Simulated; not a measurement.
# Sr2Ru4Ir4, a composed functional: a self-consistent calculation at fixed positions

Program: an electronic-structure code (development build), plane waves with its own PAW datasets. The cell is a known structure type with other elements put in, at an estimated volume. It was generated, and needn't be a real material.

## Input

Lengths are in Å, energies in eV and positions fractional. Keys for the starting density, mixing and convergence are left out.

```yaml
crystal:
  lattice:
    - [0.0, 5.017217, 3.215522]
    - [0.0, -5.017217, 3.215522]
    - [5.720929, 0.0, -3.215522]
  atoms:
    - { symbol: Sr, position: [0.0, 0.0, 0.0] }
    - { symbol: Sr, position: [0.75, 0.25, 0.5] }
    - { symbol: Ru, position: [0.323, 0.677, 0.0] }
    - { symbol: Ru, position: [0.677, 0.323, 0.0] }
    - { symbol: Ru, position: [0.427, 0.573, 0.5] }
    - { symbol: Ru, position: [0.073, 0.927, 0.5] }
    - { symbol: Ir, position: [0.3698, 0.3698, 0.7396] }
    - { symbol: Ir, position: [0.6302, 0.6302, 0.2604] }
    - { symbol: Ir, position: [0.3802, 0.8802, 0.7604] }
    - { symbol: Ir, position: [0.1198, 0.6198, 0.2396] }
kpoints:
  mp_grid: { grid: [2, 2, 2], shift: [0, 0, 0] }
magnetization:
  spin_polarized: false
scf:
  occupations: { method: fermi_dirac, width: 0.0222 }
hamiltonian:
  pseudopotentials: { kind: paw }
  xc:
    exchange: hjs_pbesol
    correlation: pbesol
    exx: { coeff: 0.283, omega: 0.165 }
basis:
  ecutwfc: 420
```

## Result

The hybrid ran on the mesh above. Its free energy and density were then corrected to a 4×4×3 mesh, by adding the change that a PBEsol run showed between the two meshes.

- Free energy: -77728.5860 eV per cell, -7772.8586 eV per atom (its zero depends on the PAW datasets)
- Valence electrons: 152
- k-points at the start of the run: 5
- Spin: not polarised

Electrons near each atom are the smooth valence density's integral over a sphere (radii in Å: Sr 1.40, Ru 1.40, Ir 1.40). The spheres may overlap, only waves up to 11 Å⁻¹ are summed, and the values aren't ionic charges.

| Atom | Electrons |
|---|---|
| Sr 1 | 8.07 |
| Sr 2 | 8.07 |
| Ru 3 | 16.17 |
| Ru 4 | 16.17 |
| Ru 5 | 16.17 |
| Ru 6 | 16.17 |
| Ir 7 | 16.82 |
| Ir 8 | 16.82 |
| Ir 9 | 16.82 |
| Ir 10 | 16.82 |

Long-wave Fourier components of the smooth valence density, as its integral over the cell times exp(-iG·r), in electrons:

| h k l | d, Å | Re | Im |
|---|---|---|---|
| 0 1 0 | 4.894 | -23.2 | 23.2 |
| 1 0 0 | 4.894 | -23.2 | -23.2 |
| 0 1 -1 | 4.894 | -23.2 | -23.2 |
| 1 0 -1 | 4.894 | -23.2 | 23.2 |
| 1 -1 1 | 3.772 | -19.4 | 0.00 |
| 1 -1 -1 | 3.772 | -19.4 | 0.00 |
| 0 1 1 | 3.118 | 11.9 | 11.9 |
| 0 1 -2 | 3.118 | 11.9 | -11.9 |
| 1 0 1 | 3.118 | 11.9 | -11.9 |
| 1 0 -2 | 3.118 | 11.9 | 11.9 |
| 1 -2 0 | 2.872 | 9.57 | -9.57 |
| 1 -2 1 | 2.872 | 9.57 | 9.57 |
| 2 -1 0 | 2.872 | 9.57 | -9.57 |
| 2 -1 -1 | 2.872 | 9.57 | 9.57 |

This state isn't known to be the ground state.
